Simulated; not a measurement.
# Tl3Er3Pd3, RPBE: a self-consistent calculation at fixed positions

Program: an electronic-structure code (development build), plane waves with its own PAW datasets. The cell is disordered. It was generated, and needn't be a real material.

## Input

Lengths are in Å, energies in eV and positions fractional. Keys for the starting density, mixing and convergence are left out.

```yaml
crystal:
  lattice:
    - [5.246626, -0.698607, -0.113473]
    - [-0.734285, 6.854173, -0.695478]
    - [-0.196197, -0.365439, 5.737674]
  atoms:
    - { symbol: Tl, position: [0.239374, 0.270271, 0.968266] }
    - { symbol: Tl, position: [0.324045, 0.138014, 0.369186] }
    - { symbol: Tl, position: [0.94244, 0.98924, 0.629764] }
    - { symbol: Er, position: [0.363818, 0.747721, 0.100975] }
    - { symbol: Er, position: [0.62872, 0.572656, 0.502828] }
    - { symbol: Er, position: [0.796153, 0.452473, 0.986423] }
    - { symbol: Pd, position: [0.085081, 0.414278, 0.570298] }
    - { symbol: Pd, position: [0.467465, 0.001536, 0.744685] }
    - { symbol: Pd, position: [0.915532, 0.921845, 0.079195] }
kpoints:
  mp_grid: { grid: [4, 3, 3], shift: [0.5, 0.5, 0.5] }
magnetization:
  spin_polarized: false
scf:
  occupations: { method: gaussian, width: 0.0494 }
  lower_state_search: "off"
hamiltonian:
  pseudopotentials: { kind: paw }
  xc: rpbe
basis:
  ecutwfc: 420
```

## Result

- Free energy: -91609.7508 eV per cell, -10178.8612 eV per atom (its zero depends on the PAW datasets)
- Energy extrapolated to zero smearing: -91609.6722 eV per cell
- Valence electrons: 159
- k-points at the start of the run: 18
- Spin: not polarised

Electrons near each atom are the smooth valence density's integral over a sphere (radii in Å: Tl 1.40, Er 1.40, Pd 1.40). The spheres may overlap, only waves up to 11 Å⁻¹ are summed, and the values aren't ionic charges.

| Atom | Electrons |
|---|---|
| Tl 1 | 11.69 |
| Tl 2 | 11.66 |
| Tl 3 | 11.58 |
| Er 4 | 20.10 |
| Er 5 | 20.12 |
| Er 6 | 20.14 |
| Pd 7 | 17.32 |
| Pd 8 | 17.40 |
| Pd 9 | 17.34 |

Long-wave Fourier components of the smooth valence density, as its integral over the cell times exp(-iG·r), in electrons:

| h k l | d, Å | Re | Im |
|---|---|---|---|
| 0 1 0 | 6.633 | -3.21 | 2.98 |
| 0 0 1 | 5.657 | 10.3 | 7.73 |
| 1 0 0 | 5.128 | -2.58 | -1.66 |
| 0 1 -1 | 4.733 | -4.52 | 5.78 |
| 1 -1 0 | 4.643 | 9.32 | -2.92 |
| 1 0 -1 | 3.977 | 11.5 | -0.66 |
| 0 1 1 | 3.974 | 22.0 | 12.5 |
| 1 -1 1 | 3.668 | -17.7 | -14.6 |
| 1 1 0 | 3.649 | -10.8 | -31.3 |
| 1 0 1 | 3.644 | -0.72 | 2.32 |
| 1 -1 -1 | 3.515 | -13.7 | 6.29 |
| 0 2 0 | 3.316 | 31.2 | 12.8 |
| 1 1 -1 | 3.315 | 15.8 | 19.1 |
| 1 -2 0 | 3.159 | 17.1 | 5.08 |

This state isn't known to be the ground state.
